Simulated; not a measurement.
# TlK, r2SCAN: a self-consistent calculation at fixed positions

Program: an electronic-structure code (development build), plane waves with its own PAW datasets. The cell is a known structure type with other elements put in, at an estimated volume. It was generated, and needn't be a real material.

## Input

Lengths are in Å, energies in eV and positions fractional. Keys for the starting density, mixing and convergence are left out.

```yaml
crystal:
  lattice:
    - [3.972713, 0.0, 0.0]
    - [0.0, 3.972713, 0.0]
    - [0.0, 0.0, 3.972713]
  atoms:
    - { symbol: Tl, position: [0.0, 0.0, 0.0] }
    - { symbol: K, position: [0.5, 0.5, 0.5] }
kpoints:
  mp_grid: { grid: [5, 5, 5], shift: [0.0, 0.0, 0.0] }
magnetization:
  spin_polarized: false
scf:
  occupations: { method: fermi_dirac }
  lower_state_search: "off"
hamiltonian:
  pseudopotentials: { kind: paw }
  xc: r2scan
basis:
  ecutwfc: 500
```

## Result

- Free energy: -13001.0521 eV per cell, -6500.5260 eV per atom (its zero depends on the PAW datasets)
- Energy extrapolated to zero smearing: -13001.0180 eV per cell
- Valence electrons: 22
- k-points at the start of the run: 10
- Spin: not polarised

Electrons near each atom are the smooth valence density's integral over a sphere (radii in Å: Tl 1.40, K 1.40). The spheres may overlap, only waves up to 11 Å⁻¹ are summed, and the values aren't ionic charges.

| Atom | Electrons |
|---|---|
| Tl 1 | 11.28 |
| K 2 | 7.90 |

Long-wave Fourier components of the smooth valence density, as the integral over the cell of the density times exp(-iG·r), in electrons:

| h k l | d, Å | Re | Im |
|---|---|---|---|
| 0 0 1 | 3.973 | 2.70 | 0.00 |
| 0 1 0 | 3.973 | 2.70 | 0.00 |
| 1 0 0 | 3.973 | 2.70 | 0.00 |
| 0 1 1 | 2.809 | 11.1 | 0.00 |
| 0 1 -1 | 2.809 | 11.1 | 0.00 |
| 1 0 1 | 2.809 | 11.1 | 0.00 |
| 1 0 -1 | 2.809 | 11.1 | 0.00 |
| 1 1 0 | 2.809 | 11.1 | 0.00 |
| 1 -1 0 | 2.809 | 11.1 | 0.00 |
| 1 1 1 | 2.294 | 1.05 | 0.00 |
| 1 1 -1 | 2.294 | 1.05 | 0.00 |
| 1 -1 1 | 2.294 | 1.05 | 0.00 |
| 1 -1 -1 | 2.294 | 1.05 | 0.00 |
| 0 0 2 | 1.986 | 6.70 | 0.00 |

This state isn't known to be the ground state.
